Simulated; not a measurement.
# Lu2Rh2, r2SCAN: a self-consistent calculation at fixed positions

Program: an electronic-structure code (development build), plane waves with its own PAW datasets. The cell is strained, with displaced atoms. It was generated, and needn't be a real material.

## Input

Lengths are in Å, energies in eV and positions fractional. Keys for the starting density, mixing and convergence are left out.

```yaml
crystal:
  lattice:
    - [6.849076, 0.028617, 0.009573]
    - [0.014309, 3.344045, -0.015942]
    - [0.004786, -0.015942, 3.420925]
  atoms:
    - { symbol: Lu, position: [0.028524, 0.961678, 0.035569] }
    - { symbol: Lu, position: [0.507523, 0.007578, 0.957747] }
    - { symbol: Rh, position: [0.274154, 0.503217, 0.443338] }
    - { symbol: Rh, position: [0.777563, 0.56501, 0.529526] }
kpoints:
  mp_grid: { grid: [3, 5, 5], shift: [0.5, 0.0, 0.0] }
magnetization:
  spin_polarized: false
scf:
  occupations: { method: fermi_dirac }
  lower_state_search: "off"
hamiltonian:
  pseudopotentials: { kind: paw }
  xc: r2scan
basis:
  ecutwfc: 500
```

## Result

- Free energy: -42321.7708 eV per cell, -10580.4427 eV per atom (its zero depends on the PAW datasets)
- Energy extrapolated to zero smearing: -42321.7655 eV per cell
- Valence electrons: 84
- k-points at the start of the run: 38
- Spin: not polarised

Electrons near each atom are the smooth valence density's integral over a sphere (radii in Å: Lu 1.40, Rh 1.40). The spheres may overlap, only waves up to 11 Å⁻¹ are summed, and the values aren't ionic charges.

| Atom | Electrons |
|---|---|
| Lu 1 | 23.01 |
| Lu 2 | 22.96 |
| Rh 3 | 16.34 |
| Rh 4 | 16.23 |

Long-wave Fourier components of the smooth valence density, as the integral over the cell of the density times exp(-iG·r), in electrons:

| h k l | d, Å | Re | Im |
|---|---|---|---|
| 1 0 0 | 6.849 | 0.00 | -3.02 |
| 2 0 0 | 3.424 | 13.0 | -0.59 |
| 0 0 1 | 3.421 | 12.9 | -1.22 |
| 0 1 0 | 3.344 | 13.5 | 8.42 |
| 1 0 1 | 3.064 | -7.09 | -10.1 |
| 1 0 -1 | 3.057 | 6.33 | 4.72 |
| 1 1 0 | 3.015 | -4.05 | 4.34 |
| 1 -1 0 | 2.995 | 2.45 | -6.79 |
| 2 0 1 | 2.424 | 43.2 | -9.55 |
| 2 0 -1 | 2.417 | 43.9 | -13.9 |
| 2 1 0 | 2.403 | 43.7 | -12.4 |
| 0 1 -1 | 2.403 | 43.6 | -2.99 |
| 2 -1 0 | 2.382 | 43.4 | -10.8 |
| 0 1 1 | 2.380 | 44.0 | 1.48 |

This state isn't known to be the ground state.
